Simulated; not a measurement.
# CoF6Cs2, PBEsol: a self-consistent calculation at fixed positions

Program: an electronic-structure code (development build), plane waves with its own PAW datasets. The cell is a known structure type with other elements put in, at an estimated volume. It was generated, and needn't be a real material.

## Input

Lengths are in Å, energies in eV and positions fractional. Keys for the starting density, mixing and convergence are left out.

```yaml
crystal:
  lattice:
    - [3.19242957, 5.52944665, 0.0]
    - [-3.19242957, 5.52944665, 0.0]
    - [0.0, 0.0, 4.99034945]
  atoms:
    - { symbol: Co, position: [0.0, 0.0, 0.0] }
    - { symbol: F, position: [0.16, 0.68, 0.198] }
    - { symbol: F, position: [0.16, 0.16, 0.198] }
    - { symbol: F, position: [0.68, 0.16, 0.198] }
    - { symbol: F, position: [0.84, 0.32, 0.802] }
    - { symbol: F, position: [0.32, 0.84, 0.802] }
    - { symbol: F, position: [0.84, 0.84, 0.802] }
    - { symbol: Cs, position: [0.3333, 0.3334, 0.692] }
    - { symbol: Cs, position: [0.6667, 0.6666, 0.308] }
kpoints:
  mp_grid: { grid: [3, 3, 4], shift: [0.0, 0.0, 0.0] }
magnetization:
  spin_polarized: false
scf:
  occupations: { method: gaussian, width: 0.0662 }
  lower_state_search: "off"
hamiltonian:
  pseudopotentials: { kind: paw }
  xc: pbesol
basis:
  ecutwfc: 420
```

## Result

- Free energy: -21068.6378 eV per cell, -2340.9598 eV per atom (its zero depends on the PAW datasets)
- Energy extrapolated to zero smearing: -21068.6078 eV per cell
- Valence electrons: 77
- k-points at the start of the run: 14
- Spin: not polarised

Electrons near each atom are the smooth valence density's integral over a sphere (radii in Å: Co 1.39, F 0.96, Cs 1.40). The spheres may overlap, only waves up to 11 Å⁻¹ are summed, and the values aren't ionic charges.

| Atom | Electrons |
|---|---|
| Co 1 | 16.45 |
| F 2 | 6.57 |
| F 3 | 6.57 |
| F 4 | 6.57 |
| F 5 | 6.57 |
| F 6 | 6.57 |
| F 7 | 6.57 |
| Cs 8 | 6.67 |
| Cs 9 | 6.67 |

Long-wave Fourier components of the smooth valence density, as the integral over the cell of the density times exp(-iG·r), in electrons:

| h k l | d, Å | Re | Im |
|---|---|---|---|
| 0 1 0 | 5.529 | 17.3 | 0.00 |
| 1 0 0 | 5.529 | 17.3 | 0.00 |
| 1 1 0 | 5.529 | 17.3 | 0.00 |
| 0 0 1 | 4.990 | 23.0 | 0.00 |
| 0 1 1 | 3.705 | 15.4 | 0.00 |
| 0 1 -1 | 3.705 | 19.3 | 0.00 |
| 1 1 1 | 3.705 | 19.3 | 0.00 |
| 1 1 -1 | 3.705 | 15.4 | 0.00 |
| 1 0 1 | 3.705 | 15.4 | 0.00 |
| 1 0 -1 | 3.705 | 19.3 | 0.00 |
| 1 2 0 | 3.192 | 8.22 | 0.00 |
| 1 -1 0 | 3.192 | 8.22 | 0.00 |
| 2 1 0 | 3.192 | 8.22 | 0.00 |
| 0 2 0 | 2.765 | -6.19 | 0.00 |

This state isn't known to be the ground state. Spin polarisation was switched off, and a magnetic state may lie much lower.
